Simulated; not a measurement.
# N6Mg6B2, a composed functional: a self-consistent calculation at fixed positions

Program: an electronic-structure code (development build), plane waves with its own PAW datasets. The cell is strained, with displaced atoms. It was generated, and needn't be a real material.

## Input

Lengths are in Å, energies in eV and positions fractional. Keys for the starting density, mixing and convergence are left out.

```yaml
crystal:
  lattice:
    - [1.807188, 3.224511, -0.015794]
    - [-1.786824, 3.212759, 0.051897]
    - [-0.306234, 0.094298, 16.025004]
  atoms:
    - { symbol: "N", position: [0.328622, 0.296004, 0.23946] }
    - { symbol: "N", position: [0.694662, 0.662153, 0.75567] }
    - { symbol: "N", position: [0.986661, 0.03038, 0.079859] }
    - { symbol: "N", position: [0.022389, 0.000915, 0.588809] }
    - { symbol: "N", position: [0.016642, 0.994077, 0.418051] }
    - { symbol: "N", position: [0.006878, 0.986346, 0.919057] }
    - { symbol: Mg, position: [0.342295, 0.302864, 0.11808] }
    - { symbol: Mg, position: [0.695614, 0.659833, 0.622242] }
    - { symbol: Mg, position: [0.322537, 0.309667, 0.376057] }
    - { symbol: Mg, position: [0.672949, 0.641556, 0.873237] }
    - { symbol: Mg, position: [0.087433, 0.965489, 0.248186] }
    - { symbol: Mg, position: [0.993971, 0.045358, 0.752804] }
    - { symbol: B, position: [0.014352, 0.999831, 0.000164] }
    - { symbol: B, position: [0.005208, 0.993684, 0.495657] }
kpoints:
  mp_grid: { grid: [6, 6, 2], shift: [0.5, 0.0, 0.5] }
magnetization:
  spin_polarized: false
scf:
  occupations: { method: fermi_dirac }
  lower_state_search: "off"
hamiltonian:
  pseudopotentials: { kind: paw }
  xc:
    exchange: { pbe: { weight: 1.0, kappa: 0.615, mu: 0.2686 } }
    correlation: pbesol
basis:
  ecutwfc: 420
```

## Result

- Free energy: -14227.3104 eV per cell, -1016.2365 eV per atom (its zero depends on the PAW datasets)
- Energy extrapolated to zero smearing: -14227.3098 eV per cell
- Valence electrons: 96
- k-points at the start of the run: 36
- Spin: not polarised

Electrons near each atom are the smooth valence density's integral over a sphere (radii in Å: N 1.02, Mg 1.40, B 1.15). The spheres may overlap, only waves up to 11 Å⁻¹ are summed, and the values aren't ionic charges.

| Atom | Electrons |
|---|---|
| N 1 | 4.93 |
| N 2 | 4.95 |
| N 3 | 5.23 |
| N 4 | 4.97 |
| N 5 | 5.27 |
| N 6 | 5.19 |
| Mg 7 | 9.46 |
| Mg 8 | 9.30 |
| Mg 9 | 9.19 |
| Mg 10 | 9.53 |
| Mg 11 | 9.55 |
| Mg 12 | 9.45 |
| B 13 | 4.74 |
| B 14 | 4.29 |

Long-wave Fourier components of the smooth valence density, as its integral over the cell times exp(-iG·r), in electrons:

| h k l | d, Å | Re | Im |
|---|---|---|---|
| 0 0 1 | 16.016 | 1.05 | 0.48 |
| 0 0 2 | 8.008 | -12.5 | -0.23 |
| 0 0 3 | 5.338 | -1.13 | -0.94 |
| 0 0 4 | 4.004 | -11.8 | -1.26 |
| 1 1 0 | 3.218 | 9.85 | -6.98 |
| 0 0 5 | 3.203 | 3.40 | -2.09 |
| 1 1 1 | 3.163 | 22.9 | 2.12 |
| 1 1 -1 | 3.148 | -19.8 | -1.68 |
| 1 0 0 | 3.146 | 14.8 | -3.50 |
| 0 1 0 | 3.128 | 14.8 | -2.97 |
| 1 0 -1 | 3.103 | 27.4 | -1.98 |
| 0 1 1 | 3.092 | -21.2 | -4.77 |
| 1 0 1 | 3.071 | -29.3 | 2.85 |
| 0 1 -1 | 3.047 | 20.9 | 2.08 |

This state isn't known to be the ground state.
